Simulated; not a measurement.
# O4Au2Tl2Na4, r2SCAN: a self-consistent calculation at fixed positions

Program: an electronic-structure code (development build), plane waves with its own PAW datasets. The cell is a known structure type with other elements put in, then strained and with its atoms displaced. It was generated, and needn't be a real material.

## Input

Lengths are in Å, energies in eV and positions fractional. Keys for the starting density, mixing and convergence are left out.

```yaml
crystal:
  lattice:
    - [9.753835, 0.030317, -0.012927]
    - [0.017072, 5.531948, -0.052529]
    - [-0.005321, -0.038398, 4.019966]
  atoms:
    - { symbol: O, position: [0.651964, 0.280394, 0.503091] }
    - { symbol: O, position: [0.347519, 0.726737, 0.501996] }
    - { symbol: O, position: [0.152189, 0.222973, 0.001711] }
    - { symbol: O, position: [0.842787, 0.772802, 0.996306] }
    - { symbol: Au, position: [0.500349, 0.49922, 0.512178] }
    - { symbol: Au, position: [0.994663, 0.99748, 0.006517] }
    - { symbol: Tl, position: [0.500621, 0.005732, 0.994594] }
    - { symbol: Tl, position: [0.998966, 0.501254, 0.494726] }
    - { symbol: Na, position: [0.731116, 0.421931, 0.993892] }
    - { symbol: Na, position: [0.268595, 0.581723, 0.996341] }
    - { symbol: Na, position: [0.231801, 0.081984, 0.510961] }
    - { symbol: Na, position: [0.767679, 0.930353, 0.497061] }
kpoints:
  mp_grid: { grid: [2, 3, 5], shift: [0.5, 0.5, 0.5] }
magnetization:
  spin_polarized: false
scf:
  occupations: { method: cold, width: 0.0164 }
  lower_state_search: "off"
hamiltonian:
  pseudopotentials: { kind: paw }
  xc: r2scan
basis:
  ecutwfc: 500
```

## Result

- Free energy: -57473.6207 eV per cell, -4789.4684 eV per atom (its zero depends on the PAW datasets)
- Energy extrapolated to zero smearing: -57473.6207 eV per cell
- Valence electrons: 124
- k-points at the start of the run: 15
- Spin: not polarised

Electrons near each atom are the smooth valence density's integral over a sphere (radii in Å: O 0.95, Au 1.40, Tl 1.40, Na 1.40). The spheres may overlap, only waves up to 11 Å⁻¹ are summed, and the values aren't ionic charges.

| Atom | Electrons |
|---|---|
| O 1 | 5.69 |
| O 2 | 5.66 |
| O 3 | 5.64 |
| O 4 | 5.66 |
| Au 5 | 18.26 |
| Au 6 | 18.16 |
| Tl 7 | 11.17 |
| Tl 8 | 11.17 |
| Na 9 | 8.47 |
| Na 10 | 8.43 |
| Na 11 | 8.45 |
| Na 12 | 8.46 |

Long-wave Fourier components of the smooth valence density, as its integral over the cell times exp(-iG·r), in electrons:

| h k l | d, Å | Re | Im |
|---|---|---|---|
| 1 0 0 | 9.754 | -0.25 | 0.86 |
| 0 1 0 | 5.531 | 0.04 | -0.44 |
| 2 0 0 | 4.877 | 12.9 | 0.81 |
| 1 1 0 | 4.824 | 16.8 | 0.86 |
| 1 -1 0 | 4.799 | 16.3 | -0.17 |
| 0 0 1 | 4.019 | 0.04 | 1.58 |
| 1 0 -1 | 3.720 | 18.5 | 2.73 |
| 1 0 1 | 3.713 | 19.2 | -1.76 |
| 2 1 0 | 3.669 | -22.2 | 0.82 |
| 2 -1 0 | 3.647 | 21.7 | 1.02 |
| 0 1 -1 | 3.281 | 18.6 | 1.59 |
| 3 0 0 | 3.251 | 0.04 | 1.16 |
| 0 1 1 | 3.223 | 18.6 | -0.55 |
| 1 1 -1 | 3.115 | -3.06 | -0.08 |

This state isn't known to be the ground state.
